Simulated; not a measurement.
# SmO6MoBa2, PBE +U: a self-consistent calculation at fixed positions

Program: an electronic-structure code (development build), plane waves with its own PAW datasets. The cell matches entry 4002377 of the Crystallography Open Database, at 0.991 times its volume per atom.

## Input

Lengths are in Å, energies in eV and positions fractional. Keys for the starting density, mixing and convergence are left out.

```yaml
crystal:
  lattice:
    - [-2.98545619, 2.98545619, 4.23693193]
    - [2.98545619, -2.98545619, 4.23693193]
    - [2.98545619, 2.98545619, -4.23693193]
  atoms:
    - { symbol: Sm, position: [0.5, 0.5, 0.0], spin: 5.0 }
    - { symbol: O, position: [0.232, 0.232, 0.0] }
    - { symbol: O, position: [0.768, 0.768, 0.0] }
    - { symbol: Mo, position: [0.0, 0.0, 0.0], spin: 2.0 }
    - { symbol: Ba, position: [0.75, 0.25, 0.5] }
    - { symbol: Ba, position: [0.25, 0.75, 0.5] }
    - { symbol: O, position: [0.2341, 0.2341, 0.4682] }
    - { symbol: O, position: [0.2341, 0.7659, 0.0] }
    - { symbol: O, position: [0.7659, 0.7659, 0.5318] }
    - { symbol: O, position: [0.7659, 0.2341, 0.0] }
kpoints:
  mp_grid: { grid: [4, 4, 4], shift: [0.0, 0.0, 0.0] }
magnetization:
  spin_polarized: true
scf:
  occupations: { method: tetrahedron }
hamiltonian:
  pseudopotentials: { kind: paw }
  xc: pbe
  hubbard:
    projectors: all-electron-ortho-atomic
    sites: [{ species: Sm, l: f, u_eff: 4.05 }]
basis:
  ecutwfc: 420
```

## Result

- Free energy: -28515.4124 eV per cell, -2851.5412 eV per atom (its zero depends on the PAW datasets)
- Valence electrons: 86
- k-points at the start of the run: 13
- Spin: collinear
- Total spin moment of the cell: about 6.0 μB

Electrons near each atom are the smooth valence density's integral over a sphere (radii in Å: Sm 1.40, O 0.95, Mo 1.40, Ba 1.40). The spheres may overlap, only waves up to 11 Å⁻¹ are summed, and the values aren't ionic charges. The spin moments are the program's own, from other spheres that don't overlap.

| Atom | Electrons | Spin moment, μB |
|---|---|---|
| Sm 1 | 13.98 | 4.88 |
| O 2 | 5.71 | -0.01 |
| O 3 | 5.71 | -0.01 |
| Mo 4 | 13.38 | 0.47 |
| Ba 5 | 7.36 | 0.01 |
| Ba 6 | 7.36 | 0.01 |
| O 7 | 5.71 | -0.01 |
| O 8 | 5.71 | -0.01 |
| O 9 | 5.71 | -0.01 |
| O 10 | 5.71 | -0.01 |

Eigenvalues of the Hubbard occupation matrices (spin up; spin down):

- Sm 1 4f: 0.07 0.07 1.00 1.00 1.00 1.00 1.00; 0.00 0.01 0.01 0.01 0.02 0.02 0.02

Long-wave Fourier components of the smooth valence density, as its integral over the cell times exp(-iG·r), in electrons:

| h k l | d, Å | Re | Im |
|---|---|---|---|
| 0 1 0 | 4.881 | 1.90 | 0.00 |
| 0 1 -1 | 4.881 | 1.90 | 0.00 |
| 1 0 0 | 4.881 | 1.90 | 0.00 |
| 1 0 -1 | 4.881 | 1.90 | 0.00 |
| 1 1 -1 | 4.237 | 21.0 | 0.00 |
| 0 0 1 | 4.222 | 20.9 | 0.00 |
| 1 -1 0 | 4.222 | 20.9 | 0.00 |
| 0 2 -1 | 2.991 | 14.3 | 0.00 |
| 1 1 0 | 2.991 | 14.3 | 0.00 |
| 1 1 -2 | 2.991 | 14.3 | 0.00 |
| 2 0 -1 | 2.991 | 14.3 | 0.00 |
| 1 -1 1 | 2.986 | 14.2 | 0.00 |
| 1 -1 -1 | 2.986 | 14.2 | 0.00 |
| 1 2 -2 | 2.553 | -2.09 | 0.00 |

This state isn't known to be the ground state. An open f shell has many self-consistent states, and a run often ends in a higher one.
